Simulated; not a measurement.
# Cu2H4S8, PBE +U: a self-consistent calculation at fixed positions

Program: an electronic-structure code (development build), plane waves with its own PAW datasets. The cell is a known structure type with other elements put in, at an estimated volume. It was generated, and needn't be a real material.

## Input

Lengths are in Å, energies in eV and positions fractional. Keys for the starting density, mixing and convergence are left out.

```yaml
crystal:
  lattice:
    - [0.0, 4.66558159, 4.66558159]
    - [4.66558159, 0.0, 4.66558159]
    - [4.66558159, 4.66558159, 0.0]
  atoms:
    - { symbol: Cu, position: [0.0, 0.0, 0.0] }
    - { symbol: Cu, position: [0.25, 0.25, 0.25] }
    - { symbol: H, position: [0.125, 0.125, 0.125] }
    - { symbol: H, position: [0.625, 0.125, 0.125] }
    - { symbol: H, position: [0.125, 0.125, 0.625] }
    - { symbol: H, position: [0.125, 0.625, 0.125] }
    - { symbol: S, position: [0.375, 0.375, 0.375] }
    - { symbol: S, position: [0.375, 0.875, 0.875] }
    - { symbol: S, position: [0.375, 0.375, 0.875] }
    - { symbol: S, position: [0.875, 0.375, 0.875] }
    - { symbol: S, position: [0.875, 0.375, 0.375] }
    - { symbol: S, position: [0.875, 0.875, 0.875] }
    - { symbol: S, position: [0.375, 0.875, 0.375] }
    - { symbol: S, position: [0.875, 0.875, 0.375] }
kpoints:
  mp_grid: { grid: [4, 4, 4], shift: [0.0, 0.0, 0.0] }
magnetization:
  spin_polarized: false
scf:
  occupations: { method: fermi_dirac }
hamiltonian:
  pseudopotentials: { kind: paw }
  xc: pbe
  hubbard:
    projectors: all-electron-ortho-atomic
    sites: [{ species: Cu, l: d, u_eff: 1.97 }]
basis:
  ecutwfc: 420
```

## Result

- Free energy: -20513.2526 eV per cell, -1465.2323 eV per atom (its zero depends on the PAW datasets)
- Energy extrapolated to zero smearing: -20513.0541 eV per cell
- Valence electrons: 90
- k-points at the start of the run: 8
- Spin: not polarised

Electrons near each atom are the smooth valence density's integral over a sphere (radii in Å: Cu 1.40, H 0.66, S 1.32). The spheres may overlap, only waves up to 11 Å⁻¹ are summed, and the values aren't ionic charges.

| Atom | Electrons |
|---|---|
| Cu 1 | 20.21 |
| Cu 2 | 20.21 |
| H 3 | 0.44 |
| H 4 | 0.44 |
| H 5 | 0.44 |
| H 6 | 0.44 |
| S 7 | 5.18 |
| S 8 | 5.18 |
| S 9 | 5.18 |
| S 10 | 5.18 |
| S 11 | 5.18 |
| S 12 | 5.18 |
| S 13 | 5.18 |
| S 14 | 5.18 |

Eigenvalues of the Hubbard occupation matrices (for one spin):

- Cu 1 3d: 0.92 0.92 0.92 0.98 0.98
- Cu 2 3d: 0.92 0.92 0.92 0.98 0.98

Long-wave Fourier components of the smooth valence density, as its integral over the cell times exp(-iG·r), in electrons:

| h k l | d, Å | Re | Im |
|---|---|---|---|
| 0 0 1 | 5.387 | 18.3 | -18.3 |
| 0 1 0 | 5.387 | 18.3 | -18.3 |
| 1 0 0 | 5.387 | 18.3 | -18.3 |
| 1 1 1 | 5.387 | 18.3 | 18.3 |
| 0 1 -1 | 3.299 | 30.0 | 0.00 |
| 1 0 -1 | 3.299 | 30.0 | 0.00 |
| 1 1 2 | 3.299 | 30.0 | 0.00 |
| 1 -1 0 | 3.299 | 30.0 | 0.00 |
| 1 2 1 | 3.299 | 30.0 | 0.00 |
| 2 1 1 | 3.299 | 30.0 | 0.00 |
| 0 1 2 | 2.813 | 13.4 | 13.4 |
| 0 2 1 | 2.813 | 13.4 | 13.4 |
| 1 0 2 | 2.813 | 13.4 | 13.4 |
| 1 1 -1 | 2.813 | 13.4 | -13.4 |

This state isn't known to be the ground state.
